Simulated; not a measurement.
# Be2Sr2Bi3, PBE: a self-consistent calculation at fixed positions

Program: an electronic-structure code (development build), plane waves with its own PAW datasets. The cell is a crystal's, with a point defect. It was generated, and needn't be a real material.

## Input

Lengths are in Å, energies in eV and positions fractional. Keys for the starting density, mixing and convergence are left out.

```yaml
crystal:
  lattice:
    - [0.044809, 4.647922, -0.168701]
    - [4.716322, 0.044809, 0.057701]
    - [2.234865, 2.772355, -11.379432]
  atoms:
    - { symbol: Be, position: [0.791379, 0.307581, 0.497076] }
    - { symbol: Be, position: [0.293125, 0.705618, 0.489929] }
    - { symbol: Sr, position: [0.094321, 0.100143, 0.77502] }
    - { symbol: Sr, position: [0.868638, 0.891948, 0.220762] }
    - { symbol: Bi, position: [0.339262, 0.299273, 0.35377] }
    - { symbol: Bi, position: [0.650412, 0.687017, 0.647292] }
    - { symbol: Bi, position: [0.979156, 0.509352, 0.998068] }
kpoints:
  mp_grid: { grid: [4, 4, 2], shift: [0.0, 0.0, 0.5] }
magnetization:
  spin_polarized: false
scf:
  occupations: { method: fermi_dirac }
  lower_state_search: "off"
hamiltonian:
  pseudopotentials: { kind: paw }
  xc: pbe
basis:
  ecutwfc: 420
```

## Result

- Free energy: -44463.8509 eV per cell, -6351.9787 eV per atom (its zero depends on the PAW datasets)
- Energy extrapolated to zero smearing: -44463.7942 eV per cell
- Valence electrons: 69
- k-points at the start of the run: 16
- Spin: not polarised

Electrons near each atom are the smooth valence density's integral over a sphere (radii in Å: Be 1.31, Sr 1.40, Bi 1.40). The spheres may overlap, only waves up to 11 Å⁻¹ are summed, and the values aren't ionic charges.

| Atom | Electrons |
|---|---|
| Be 1 | 1.33 |
| Be 2 | 1.32 |
| Sr 3 | 7.97 |
| Sr 4 | 7.97 |
| Bi 5 | 12.93 |
| Bi 6 | 12.90 |
| Bi 7 | 12.83 |

Long-wave Fourier components of the smooth valence density, as its integral over the cell times exp(-iG·r), in electrons:

| h k l | d, Å | Re | Im |
|---|---|---|---|
| 0 0 1 | 11.298 | -3.40 | 0.13 |
| 0 0 2 | 5.649 | -5.69 | 0.18 |
| 0 1 0 | 4.639 | -9.13 | 0.63 |
| 1 0 1 | 4.611 | 14.2 | 2.75 |
| 0 1 1 | 4.591 | -12.8 | 0.41 |
| 1 0 0 | 4.478 | 8.57 | 2.22 |
| 1 0 2 | 4.087 | 24.0 | 1.22 |
| 0 1 -1 | 4.044 | 4.34 | 1.53 |
| 0 1 2 | 3.950 | 3.03 | 0.75 |
| 1 0 -1 | 3.824 | 23.6 | 1.23 |
| 0 0 3 | 3.766 | 20.8 | -0.26 |
| 1 0 3 | 3.364 | -15.8 | -0.39 |
| 1 1 1 | 3.341 | 17.9 | 2.49 |
| 0 1 -2 | 3.306 | -32.6 | 0.08 |

This state isn't known to be the ground state.
